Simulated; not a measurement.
# O14Sc4Si3, r2SCAN: a self-consistent calculation at fixed positions

Program: an electronic-structure code (development build), plane waves with its own PAW datasets. The cell is a crystal's, with a point defect. It was generated, and needn't be a real material.

## Input

Lengths are in Å, energies in eV and positions fractional. Keys for the starting density, mixing and convergence are left out.

```yaml
crystal:
  lattice:
    - [3.362461, 4.273311, 0.054569]
    - [3.19766, -4.147199, -0.002986]
    - [2.015541, -0.021713, -9.208518]
  atoms:
    - { symbol: O, position: [0.401106, 0.078218, 0.394098] }
    - { symbol: O, position: [0.391325, 0.086487, 0.901449] }
    - { symbol: O, position: [0.890725, 0.608436, 0.103728] }
    - { symbol: O, position: [0.915434, 0.602087, 0.609695] }
    - { symbol: O, position: [0.597522, 0.909342, 0.111554] }
    - { symbol: O, position: [0.609523, 0.885475, 0.611078] }
    - { symbol: O, position: [0.088879, 0.396286, 0.385954] }
    - { symbol: O, position: [0.098088, 0.393204, 0.894047] }
    - { symbol: O, position: [0.981951, 0.995804, 0.244598] }
    - { symbol: O, position: [0.971867, 0.004141, 0.747007] }
    - { symbol: O, position: [0.389991, 0.386569, 0.142096] }
    - { symbol: O, position: [0.374261, 0.378591, 0.638315] }
    - { symbol: O, position: [0.583572, 0.602023, 0.361673] }
    - { symbol: O, position: [0.589402, 0.603374, 0.856011] }
    - { symbol: Sc, position: [0.326737, 0.687652, 0.990924] }
    - { symbol: Sc, position: [0.284916, 0.697764, 0.508389] }
    - { symbol: Sc, position: [0.683475, 0.310862, 0.001174] }
    - { symbol: Sc, position: [0.695652, 0.298498, 0.498643] }
    - { symbol: Si, position: [0.212386, 0.229286, 0.289257] }
    - { symbol: Si, position: [0.217716, 0.225834, 0.793016] }
    - { symbol: Si, position: [0.761995, 0.786462, 0.695026] }
kpoints:
  mp_grid: { grid: [4, 4, 2], shift: [0.5, 0.5, 0.0] }
magnetization:
  spin_polarized: false
scf:
  occupations: { method: cold, width: 0.1384 }
  lower_state_search: "off"
hamiltonian:
  pseudopotentials: { kind: paw }
  xc: r2scan
basis:
  ecutwfc: 500
```

## Result

- Free energy: -18457.0962 eV per cell, -878.9093 eV per atom (its zero depends on the PAW datasets)
- Energy extrapolated to zero smearing: -18457.0939 eV per cell
- Valence electrons: 140
- k-points at the start of the run: 16
- Spin: not polarised

Electrons near each atom are the smooth valence density's integral over a sphere (radii in Å: O 0.95, Sc 1.40, Si 1.40). The spheres may overlap, only waves up to 11 Å⁻¹ are summed, and the values aren't ionic charges.

| Atom | Electrons |
|---|---|
| O 1 | 5.80 |
| O 2 | 5.86 |
| O 3 | 5.37 |
| O 4 | 5.90 |
| O 5 | 5.41 |
| O 6 | 6.14 |
| O 7 | 5.91 |
| O 8 | 5.93 |
| O 9 | 5.55 |
| O 10 | 6.01 |
| O 11 | 5.89 |
| O 12 | 5.92 |
| O 13 | 5.41 |
| O 14 | 5.90 |
| Sc 15 | 9.95 |
| Sc 16 | 9.85 |
| Sc 17 | 9.81 |
| Sc 18 | 9.61 |
| Si 19 | 7.19 |
| Si 20 | 7.18 |
| Si 21 | 8.62 |

Long-wave Fourier components of the smooth valence density, as its integral over the cell times exp(-iG·r), in electrons:

| h k l | d, Å | Re | Im |
|---|---|---|---|
| 0 0 1 | 9.223 | -0.73 | 3.82 |
| 1 0 0 | 5.205 | -17.2 | -2.31 |
| 0 1 0 | 5.005 | -15.6 | -1.98 |
| 1 0 1 | 4.878 | -4.21 | 0.49 |
| 0 1 1 | 4.748 | -3.90 | -1.66 |
| 0 0 2 | 4.612 | 21.8 | 0.12 |
| 1 0 -1 | 4.252 | -1.88 | -0.75 |
| 1 -1 0 | 4.208 | 0.23 | 3.37 |
| 0 1 -1 | 4.117 | 2.06 | -0.90 |
| 1 -1 -1 | 3.847 | 3.91 | -1.95 |
| 1 -1 1 | 3.809 | 0.56 | 1.82 |
| 1 0 2 | 3.762 | -4.41 | -1.51 |
| 0 1 2 | 3.719 | -4.48 | 0.46 |
| 1 1 1 | 3.245 | 0.12 | -2.60 |

This state isn't known to be the ground state.
